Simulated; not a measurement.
# In4O8Cd2, PBE: a self-consistent calculation at fixed positions

Program: an electronic-structure code (development build), plane waves with its own PAW datasets. The cell is a slab in vacuum. It was generated, and needn't be a real material.

## Input

Lengths are in Å, energies in eV and positions fractional. Keys for the starting density, mixing and convergence are left out.

```yaml
crystal:
  lattice:
    - [6.508902, 0.0, 0.0]
    - [-3.254136, -5.660481, 0.0]
    - [0.0, 0.0, 15.630751]
  atoms:
    - { symbol: In, position: [0.563196, 0.914619, 0.301185] }
    - { symbol: In, position: [0.07175, 0.432574, 0.301678] }
    - { symbol: In, position: [0.239217, 0.758919, 0.130303] }
    - { symbol: In, position: [0.096101, 0.944999, 0.299878] }
    - { symbol: O, position: [0.546524, 0.905795, 0.044997] }
    - { symbol: O, position: [0.396098, 0.07425, 0.224055] }
    - { symbol: O, position: [0.906712, 0.082374, 0.2286] }
    - { symbol: O, position: [0.390383, 0.600617, 0.227976] }
    - { symbol: O, position: [0.101623, 0.4631, 0.045832] }
    - { symbol: O, position: [0.93595, 0.615558, 0.222629] }
    - { symbol: O, position: [0.094465, 0.901912, 0.045579] }
    - { symbol: O, position: [0.593072, 0.431438, 0.029646] }
    - { symbol: Cd, position: [0.912905, 0.093873, 0.089855] }
    - { symbol: Cd, position: [0.575112, 0.409285, 0.1725] }
kpoints:
  mp_grid: { grid: [3, 3, 1], shift: [0.0, 0.0, 0.0] }
magnetization:
  spin_polarized: false
scf:
  occupations: { method: fermi_dirac }
  lower_state_search: "off"
hamiltonian:
  pseudopotentials: { kind: paw }
  xc: pbe
basis:
  ecutwfc: 420
```

## Result

- Free energy: -43424.4517 eV per cell, -3101.7466 eV per atom (its zero depends on the PAW datasets)
- Energy extrapolated to zero smearing: -43424.2150 eV per cell
- Valence electrons: 140
- k-points at the start of the run: 5
- Spin: not polarised

Electrons near each atom are the smooth valence density's integral over a sphere (radii in Å: In 1.40, O 0.95, Cd 1.40). The spheres may overlap, only waves up to 11 Å⁻¹ are summed, and the values aren't ionic charges.

| Atom | Electrons |
|---|---|
| In 1 | 11.47 |
| In 2 | 11.45 |
| In 3 | 11.59 |
| In 4 | 11.53 |
| O 5 | 5.36 |
| O 6 | 5.69 |
| O 7 | 5.61 |
| O 8 | 5.64 |
| O 9 | 5.37 |
| O 10 | 5.63 |
| O 11 | 5.39 |
| O 12 | 5.18 |
| Cd 13 | 18.73 |
| Cd 14 | 18.78 |

Long-wave Fourier components of the smooth valence density, as its integral over the cell times exp(-iG·r), in electrons:

| h k l | d, Å | Re | Im |
|---|---|---|---|
| 0 0 1 | 15.631 | 49.3 | -102 |
| 0 0 2 | 7.815 | -33.4 | -41.1 |
| 0 1 0 | 5.660 | 9.77 | 0.80 |
| 1 0 0 | 5.643 | 8.83 | -3.77 |
| 1 -1 0 | 5.643 | -4.72 | 6.50 |
| 0 1 1 | 5.322 | 2.94 | -9.22 |
| 0 1 -1 | 5.322 | 0.18 | 1.62 |
| 1 0 1 | 5.308 | -2.24 | 0.14 |
| 1 0 -1 | 5.308 | 6.82 | 8.32 |
| 1 -1 1 | 5.307 | 5.24 | 5.37 |
| 1 -1 -1 | 5.307 | 0.75 | -3.34 |
| 0 0 3 | 5.210 | 4.28 | 0.92 |
| 0 1 2 | 4.584 | -2.07 | 0.67 |
| 0 1 -2 | 4.584 | 9.91 | -5.91 |

This state isn't known to be the ground state.
